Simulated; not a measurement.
# PbTiN3, PBE0: a self-consistent calculation at fixed positions

Program: an electronic-structure code (development build), plane waves with its own PAW datasets. The cell is a known structure type with other elements put in, at an estimated volume. It was generated, and needn't be a real material.

## Input

Lengths are in Å, energies in eV and positions fractional. Keys for the starting density, mixing and convergence are left out.

```yaml
crystal:
  lattice:
    - [4.05121955, 0.0, 0.0]
    - [0.0, 4.26492145, 0.0]
    - [0.0, 0.0, 3.92461906]
  atoms:
    - { symbol: Pb, position: [0.0, 0.0, 0.0] }
    - { symbol: Ti, position: [0.5, 0.5, 0.5], spin: 1.0 }
    - { symbol: "N", position: [0.5, 0.5, 0.0] }
    - { symbol: "N", position: [0.5, 0.0, 0.5] }
    - { symbol: "N", position: [0.0, 0.5, 0.5] }
kpoints:
  mp_grid: { grid: [5, 4, 5], shift: [0, 0, 0] }
magnetization:
  spin_polarized: true
scf:
  occupations: { method: methfessel_paxton, width: 0.0115 }
hamiltonian:
  pseudopotentials: { kind: paw }
  xc: pbe0
basis:
  ecutwfc: 420
```

## Result

- Free energy: -15555.5726 eV per cell, -3111.1145 eV per atom (its zero depends on the PAW datasets)
- Energy extrapolated to zero smearing: -15555.5726 eV per cell
- Valence electrons: 41
- k-points at the start of the run: 27
- Spin: collinear
- Total spin moment of the cell: about -3.0 μB

Electrons near each atom are the smooth valence density's integral over a sphere (radii in Å: Pb 1.40, Ti 1.40, N 1.02). The spheres may overlap, only waves up to 11 Å⁻¹ are summed, and the values aren't ionic charges. The spin moments are the program's own, from other spheres that don't overlap.

| Atom | Electrons | Spin moment, μB |
|---|---|---|
| Pb 1 | 11.76 | -0.01 |
| Ti 2 | 11.76 | 0.24 |
| N 3 | 4.73 | -0.87 |
| N 4 | 4.59 | -1.03 |
| N 5 | 4.66 | -0.95 |

Long-wave Fourier components of the smooth valence density, as its integral over the cell times exp(-iG·r), in electrons:

| h k l | d, Å | Re | Im |
|---|---|---|---|
| 0 1 0 | 4.265 | -3.37 | 0.00 |
| 1 0 0 | 4.051 | -3.35 | 0.00 |
| 0 0 1 | 3.925 | -3.32 | 0.00 |
| 1 1 0 | 2.937 | 11.1 | 0.00 |
| 1 -1 0 | 2.937 | 11.1 | 0.00 |
| 0 1 1 | 2.888 | 10.9 | 0.00 |
| 0 1 -1 | 2.888 | 10.9 | 0.00 |
| 1 0 1 | 2.819 | 10.6 | 0.00 |
| 1 0 -1 | 2.819 | 10.6 | 0.00 |
| 1 1 1 | 2.352 | 7.66 | 0.00 |
| 1 1 -1 | 2.352 | 7.66 | 0.00 |
| 1 -1 1 | 2.352 | 7.66 | 0.00 |
| 1 -1 -1 | 2.352 | 7.66 | 0.00 |
| 0 2 0 | 2.132 | 16.7 | 0.00 |

This state isn't known to be the ground state. A hybrid can settle in a wrong state on a partly filled d or f shell, so these values are doubtful.
